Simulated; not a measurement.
# Al3Nb, a composed functional: a self-consistent calculation at fixed positions

Program: an electronic-structure code (development build), plane waves with its own PAW datasets. The cell is a known structure type with other elements put in, at an estimated volume. It was generated, and needn't be a real material.

## Input

Lengths are in Å, energies in eV and positions fractional. Keys for the starting density, mixing and convergence are left out.

```yaml
crystal:
  lattice:
    - [0.0, 3.90209545, 0.0]
    - [3.90209545, 0.0, 0.0]
    - [1.95104823, 1.95104823, -4.01021833]
  atoms:
    - { symbol: Al, position: [0.75, 0.25, 0.5] }
    - { symbol: Al, position: [0.25, 0.75, 0.5] }
    - { symbol: Nb, position: [0.0, 0.0, 0.0] }
    - { symbol: Al, position: [0.5, 0.5, 0.0] }
kpoints:
  mp_grid: { grid: [5, 5, 5], shift: [0.0, 0.0, 0.5] }
magnetization:
  spin_polarized: false
scf:
  occupations: { method: fermi_dirac, width: 0.0133 }
  lower_state_search: "off"
hamiltonian:
  pseudopotentials: { kind: paw }
  xc: { exchange: { rpbe: 0.4, b88: 0.6 }, correlation: pbe }
basis:
  ecutwfc: 420
```

## Result

- Free energy: -6185.7679 eV per cell, -1546.4420 eV per atom (its zero depends on the PAW datasets)
- Energy extrapolated to zero smearing: -6185.7675 eV per cell
- Valence electrons: 22
- k-points at the start of the run: 18
- Spin: not polarised

Electrons near each atom are the smooth valence density's integral over a sphere (radii in Å: Al 1.40, Nb 1.40). The spheres may overlap, only waves up to 11 Å⁻¹ are summed, and the values aren't ionic charges.

| Atom | Electrons |
|---|---|
| Al 1 | 2.42 |
| Al 2 | 2.42 |
| Nb 3 | 11.57 |
| Al 4 | 2.38 |

Long-wave Fourier components of the smooth valence density, as its integral over the cell times exp(-iG·r), in electrons:

| h k l | d, Å | Re | Im |
|---|---|---|---|
| 0 0 1 | 4.010 | 7.59 | 0.00 |
| 0 1 0 | 3.509 | 7.14 | 0.00 |
| 1 0 0 | 3.509 | 7.14 | 0.00 |
| 0 1 1 | 3.509 | 7.14 | 0.00 |
| 1 0 1 | 3.509 | 7.14 | 0.00 |
| 1 -1 0 | 2.759 | 5.82 | 0.00 |
| 1 1 1 | 2.759 | 5.82 | 0.00 |
| 1 1 0 | 2.273 | 4.59 | 0.00 |
| 1 1 2 | 2.273 | 4.59 | 0.00 |
| 1 -1 1 | 2.273 | 4.59 | 0.00 |
| 1 -1 -1 | 2.273 | 4.59 | 0.00 |
| 0 1 -1 | 2.205 | 4.31 | 0.00 |
| 1 0 -1 | 2.205 | 4.31 | 0.00 |
| 0 1 2 | 2.205 | 4.31 | 0.00 |

This state isn't known to be the ground state.
